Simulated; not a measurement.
# CuSe, r2SCAN: a self-consistent calculation at fixed positions

Program: an electronic-structure code (development build), plane waves with its own PAW datasets. The cell is a known structure type with other elements put in, at an estimated volume. It was generated, and needn't be a real material.

## Input

Lengths are in Å, energies in eV and positions fractional. Keys for the starting density, mixing and convergence are left out.

```yaml
crystal:
  lattice:
    - [0.0, 2.87300363, 2.87300363]
    - [2.87300363, 0.0, 2.87300363]
    - [2.87300363, 2.87300363, 0.0]
  atoms:
    - { symbol: Cu, position: [0.0, 0.0, 0.0], spin: 1.0 }
    - { symbol: Se, position: [0.25, 0.25, 0.25] }
kpoints:
  mp_grid: { grid: [5, 5, 5], shift: [0.0, 0.0, 0.0] }
magnetization:
  spin_polarized: true
scf:
  occupations: { method: fermi_dirac }
hamiltonian:
  pseudopotentials: { kind: paw }
  xc: r2scan
basis:
  ecutwfc: 500
```

## Result

- Free energy: -12109.5767 eV per cell, -6054.7883 eV per atom (its zero depends on the PAW datasets)
- Energy extrapolated to zero smearing: -12109.5529 eV per cell
- Valence electrons: 35
- k-points at the start of the run: 10
- Spin: collinear, with every site's spin moment under 0.01 μB

Electrons near each atom are the smooth valence density's integral over a sphere (radii in Å: Cu 1.40, Se 1.40). The spheres may overlap, only waves up to 11 Å⁻¹ are summed, and the values aren't ionic charges.

| Atom | Electrons |
|---|---|
| Cu 1 | 18.34 |
| Se 2 | 14.95 |

Long-wave Fourier components of the smooth valence density, as the integral over the cell of the density times exp(-iG·r), in electrons:

| h k l | d, Å | Re | Im |
|---|---|---|---|
| 0 0 1 | 3.317 | 15.1 | -11.5 |
| 0 1 0 | 3.317 | 15.1 | -11.5 |
| 1 0 0 | 3.317 | 15.1 | -11.5 |
| 1 1 1 | 3.317 | 15.1 | 11.5 |
| 0 1 1 | 2.873 | 3.70 | 0.00 |
| 1 0 1 | 2.873 | 3.70 | 0.00 |
| 1 1 0 | 2.873 | 3.70 | 0.00 |
| 0 1 -1 | 2.031 | 19.4 | 0.00 |
| 1 0 -1 | 2.031 | 19.4 | 0.00 |
| 1 1 2 | 2.031 | 19.4 | 0.00 |
| 1 2 1 | 2.031 | 19.4 | 0.00 |
| 1 -1 0 | 2.031 | 19.4 | 0.00 |
| 2 1 1 | 2.031 | 19.4 | 0.00 |
| 0 1 2 | 1.732 | 10.1 | 6.64 |

This state isn't known to be the ground state.
